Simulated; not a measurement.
# TlMoAu2, r2SCAN with spin-orbit coupling: a self-consistent calculation at fixed positions

Program: an electronic-structure code (development build), plane waves with its own PAW datasets. The cell is a known structure type with other elements put in, at an estimated volume. It was generated, and needn't be a real material.

## Input

Lengths are in Å, energies in eV and positions fractional. Keys for the starting density, mixing and convergence are left out.

```yaml
crystal:
  lattice:
    - [1.873701, 3.24534, 0.0]
    - [-1.873701, 3.24534, 0.0]
    - [0.0, -2.16356, 6.657018]
  atoms:
    - { symbol: Tl, position: [0.5, 0.5, 0.5] }
    - { symbol: Mo, position: [0.0, 0.0, 0.0], spin: 2, spin_axis: [0.0, -0.30909, 0.95103] }
    - { symbol: Au, position: [0.2624, 0.2624, 0.7872] }
    - { symbol: Au, position: [0.7376, 0.7376, 0.2128] }
kpoints:
  mp_grid: { grid: [6, 6, 3], shift: [0.5, 0.5, 0.5] }
magnetization:
  noncollinear: true
  spin_orbit: true
scf:
  occupations: { method: fermi_dirac, width: 0.0919 }
hamiltonian:
  pseudopotentials: { kind: paw_fr }
  xc: r2scan
basis:
  ecutwfc: 500
```

## Result

- Free energy: -42662.0906 eV per cell, -10665.5226 eV per atom (its zero depends on the PAW datasets)
- Energy extrapolated to zero smearing: -42662.0554 eV per cell
- Valence electrons: 65
- k-points at the start of the run: 33
- Spin: spinor wavefunctions
- Total spin moment of the cell: about (0.0, -0.7, 2.2) μB

Electrons near each atom are the smooth valence density's integral over a sphere (radii in Å: Tl 1.40, Mo 1.40, Au 1.40). The spheres may overlap, only waves up to 11 Å⁻¹ are summed, and the values aren't ionic charges. The spin moments are the program's own, under a smooth weight round each atom that overlaps its neighbours', so an atom can show some of a neighbour's spin and they needn't add up to the total.

| Atom | Electrons | Spin moment (x, y, z), μB |
|---|---|---|
| Tl 1 | 11.37 | 0.00, 0.00, 0.01 |
| Mo 2 | 12.72 | 0.00, -0.48, 1.47 |
| Au 3 | 18.10 | 0.00, -0.04, 0.12 |
| Au 4 | 18.10 | 0.00, -0.04, 0.12 |

Long-wave Fourier components of the smooth valence density, as its integral over the cell times exp(-iG·r), in electrons:

| h k l | d, Å | Re | Im |
|---|---|---|---|
| 0 0 1 | 6.657 | 8.92 | 0.00 |
| 0 0 2 | 3.329 | -6.51 | 0.00 |
| 1 0 0 | 3.203 | -1.14 | 0.00 |
| 0 1 0 | 3.203 | -1.14 | 0.00 |
| 1 1 -1 | 3.203 | -1.14 | 0.00 |
| 0 1 -1 | 3.086 | -8.68 | 0.00 |
| 1 0 -1 | 3.086 | -8.68 | 0.00 |
| 1 1 0 | 3.086 | -8.68 | 0.00 |
| 1 0 1 | 2.721 | 33.3 | 0.00 |
| 0 1 1 | 2.721 | 33.3 | 0.00 |
| 1 1 -2 | 2.721 | 33.3 | 0.00 |
| 1 0 -2 | 2.519 | -6.78 | 0.00 |
| 0 1 -2 | 2.519 | -6.78 | 0.00 |
| 1 1 1 | 2.519 | -6.78 | 0.00 |

This state isn't known to be the ground state.
